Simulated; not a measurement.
# Tm2Rh4Ge4, PBE: a self-consistent calculation at fixed positions

Program: an electronic-structure code (development build), plane waves with its own PAW datasets. The cell is strained, with displaced atoms. It was generated, and needn't be a real material.

## Input

Lengths are in Å, energies in eV and positions fractional. Keys for the starting density, mixing and convergence are left out.

```yaml
crystal:
  lattice:
    - [0.028395, 8.192406, -0.020719]
    - [4.144464, 0.014198, -0.033814]
    - [2.12148, 2.068113, -5.235287]
  atoms:
    - { symbol: Tm, position: [0.996827, 0.991328, 0.988754] }
    - { symbol: Tm, position: [0.497186, 0.016844, 0.000919] }
    - { symbol: Rh, position: [0.37826, 0.26097, 0.497604] }
    - { symbol: Rh, position: [0.876458, 0.252697, 0.494555] }
    - { symbol: Rh, position: [0.122693, 0.738735, 0.510647] }
    - { symbol: Rh, position: [0.61644, 0.754875, 0.497314] }
    - { symbol: Ge, position: [0.194775, 0.368102, 0.236266] }
    - { symbol: Ge, position: [0.689482, 0.388239, 0.253549] }
    - { symbol: Ge, position: [0.311244, 0.625137, 0.755536] }
    - { symbol: Ge, position: [0.808833, 0.620986, 0.756949] }
kpoints:
  mp_grid: { grid: [3, 5, 4], shift: [0.0, 0.0, 0.0] }
magnetization:
  spin_polarized: false
scf:
  occupations: { method: fermi_dirac }
  lower_state_search: "off"
hamiltonian:
  pseudopotentials: { kind: paw }
  xc: pbe
basis:
  ecutwfc: 420
```

## Result

- Free energy: -68622.5290 eV per cell, -6862.2529 eV per atom (its zero depends on the PAW datasets)
- Energy extrapolated to zero smearing: -68622.1230 eV per cell
- Valence electrons: 170
- k-points at the start of the run: 31
- Spin: not polarised

Electrons near each atom are the smooth valence density's integral over a sphere (radii in Å: Tm 1.40, Rh 1.40, Ge 1.40). The spheres may overlap, only waves up to 11 Å⁻¹ are summed, and the values aren't ionic charges.

| Atom | Electrons |
|---|---|
| Tm 1 | 20.89 |
| Tm 2 | 20.90 |
| Rh 3 | 16.48 |
| Rh 4 | 16.44 |
| Rh 5 | 16.44 |
| Rh 6 | 16.48 |
| Ge 7 | 13.35 |
| Ge 8 | 13.49 |
| Ge 9 | 13.49 |
| Ge 10 | 13.37 |

Long-wave Fourier components of the smooth valence density, as its integral over the cell times exp(-iG·r), in electrons:

| h k l | d, Å | Re | Im |
|---|---|---|---|
| 1 0 0 | 7.612 | -1.14 | -0.36 |
| 1 0 1 | 5.313 | 1.81 | 1.62 |
| 0 0 1 | 5.213 | -16.6 | 1.32 |
| 0 1 1 | 3.873 | 4.33 | 0.35 |
| 0 1 0 | 3.830 | 2.53 | -0.77 |
| 2 0 1 | 3.819 | 3.68 | 2.92 |
| 2 0 0 | 3.806 | 5.86 | 1.86 |
| 1 0 -1 | 3.709 | 0.13 | -2.86 |
| 1 1 1 | 3.661 | -2.72 | 4.66 |
| 1 -1 0 | 3.624 | 0.68 | -1.89 |
| 1 -1 -1 | 3.274 | 1.17 | -2.33 |
| 1 1 0 | 3.249 | -0.21 | 2.42 |
| 2 1 1 | 2.923 | 26.9 | 0.24 |
| 2 -1 0 | 2.903 | 27.0 | 0.30 |

This state isn't known to be the ground state.
